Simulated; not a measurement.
# SeAs, a composed functional: a self-consistent calculation at fixed positions

Program: an electronic-structure code (development build), plane waves with its own PAW datasets. The system is an isolated atom, molecule or cluster in a periodic box.

## Input

Lengths are in Å, energies in eV and positions fractional. Keys for the starting density, mixing and convergence are left out.

```yaml
crystal:
  lattice:
    - [9.512348, 0.0, 0.0]
    - [0.0, 10.733007, 0.0]
    - [0.0, 0.0, 11.644957]
  atoms:
    - { symbol: Se, position: [0.8606, 0.798733, 0.219596] }
    - { symbol: As, position: [0.935429, 0.567653, 0.191151] }
kpoints:
  mp_grid: { grid: [1, 1, 1], shift: [0.0, 0.0, 0.0] }
magnetization:
  spin_polarized: false
scf:
  occupations: { method: fermi_dirac }
  lower_state_search: "off"
hamiltonian:
  pseudopotentials: { kind: paw }
  xc: { exchange: { b88: 0.28, rpw86: 0.72 }, correlation: pbesol }
basis:
  ecutwfc: 420
```

## Result

- Free energy: -10389.0130 eV per cell, -5194.5065 eV per atom (its zero depends on the PAW datasets)
- Energy extrapolated to zero smearing: -10388.9005 eV per cell
- Valence electrons: 31
- k-points at the start of the run: 1
- Spin: not polarised

Electrons near each atom are the smooth valence density's integral over a sphere (radii in Å: Se 1.40, As 1.40). The spheres may overlap, only waves up to 11 Å⁻¹ are summed, and the values aren't ionic charges.

| Atom | Electrons |
|---|---|
| Se 1 | 14.61 |
| As 2 | 13.49 |

Long-wave Fourier components of the smooth valence density, as its integral over the cell times exp(-iG·r), in electrons:

| h k l | d, Å | Re | Im |
|---|---|---|---|
| 0 0 1 | 11.645 | 8.16 | -28.7 |
| 0 1 0 | 10.733 | -8.39 | 20.8 |
| 1 0 0 | 9.512 | 22.8 | 17.4 |
| 0 1 1 | 7.892 | 15.8 | 12.2 |
| 0 1 -1 | 7.892 | -23.1 | -2.55 |
| 1 0 1 | 7.367 | 22.6 | -17.0 |
| 1 0 -1 | 7.367 | -9.89 | 25.2 |
| 1 1 0 | 7.119 | -21.6 | 12.7 |
| 1 -1 0 | 7.119 | 4.53 | -15.8 |
| 1 1 1 | 6.074 | 5.85 | 22.3 |
| 1 1 -1 | 6.074 | -18.3 | -17.5 |
| 1 -1 1 | 6.074 | -15.2 | -9.32 |
| 1 -1 -1 | 6.074 | 13.9 | 0.16 |
| 0 0 2 | 5.822 | -22.8 | -14.1 |

This state isn't known to be the ground state.
